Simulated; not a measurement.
# Fe2Br4, PBE: a self-consistent calculation at fixed positions

Program: an electronic-structure code (development build), plane waves with its own PAW datasets. The cell is disordered. It was generated, and needn't be a real material.

## Input

Lengths are in Å, energies in eV and positions fractional. Keys for the starting density, mixing and convergence are left out.

```yaml
crystal:
  lattice:
    - [4.823764, -0.03467, -1.200368]
    - [-0.115007, 4.780225, 0.536448]
    - [3.899156, 1.588598, 6.422272]
  atoms:
    - { symbol: Fe, position: [0.557402, 0.750192, 0.138418] }
    - { symbol: Fe, position: [0.106215, 0.215965, 0.190177] }
    - { symbol: Br, position: [0.381591, 0.933003, 0.49618] }
    - { symbol: Br, position: [0.790521, 0.95236, 0.705177] }
    - { symbol: Br, position: [0.331473, 0.325021, 0.762652] }
    - { symbol: Br, position: [0.867543, 0.584879, 0.442917] }
kpoints:
  mp_grid: { grid: [4, 4, 3], shift: [0.5, 0.5, 0.0] }
magnetization:
  spin_polarized: false
scf:
  occupations: { method: fermi_dirac }
  lower_state_search: "off"
hamiltonian:
  pseudopotentials: { kind: paw }
  xc: pbe
basis:
  ecutwfc: 420
```

## Result

- Free energy: -20084.5328 eV per cell, -3347.4221 eV per atom (its zero depends on the PAW datasets)
- Energy extrapolated to zero smearing: -20084.1485 eV per cell
- Valence electrons: 60
- k-points at the start of the run: 24
- Spin: not polarised

Electrons near each atom are the smooth valence density's integral over a sphere (radii in Å: Fe 1.40, Br 1.40). The spheres may overlap, only waves up to 11 Å⁻¹ are summed, and the values aren't ionic charges.

| Atom | Electrons |
|---|---|
| Fe 1 | 14.73 |
| Fe 2 | 14.76 |
| Br 3 | 5.91 |
| Br 4 | 5.92 |
| Br 5 | 5.91 |
| Br 6 | 5.92 |

Long-wave Fourier components of the smooth valence density, as the integral over the cell of the density times exp(-iG·r), in electrons:

| h k l | d, Å | Re | Im |
|---|---|---|---|
| 0 0 1 | 6.971 | 2.35 | -15.6 |
| 1 0 0 | 4.703 | -3.52 | -2.96 |
| 1 0 1 | 4.647 | -7.63 | -4.12 |
| 0 1 0 | 4.556 | 5.46 | 1.76 |
| 0 1 1 | 4.527 | 0.96 | -0.21 |
| 1 -1 0 | 3.554 | 15.2 | 17.6 |
| 0 0 2 | 3.486 | -11.4 | -19.0 |
| 1 0 -1 | 3.424 | -0.72 | 0.49 |
| 1 0 2 | 3.361 | -5.14 | 9.73 |
| 0 1 -1 | 3.357 | -1.41 | -0.17 |
| 1 1 1 | 3.357 | -25.4 | -0.56 |
| 0 1 2 | 3.323 | 1.47 | 5.79 |
| 1 -1 -1 | 3.174 | -2.38 | 19.4 |
| 1 -1 1 | 3.159 | 21.0 | 6.27 |

This state isn't known to be the ground state. Spin polarisation was switched off, and a magnetic state may lie much lower.
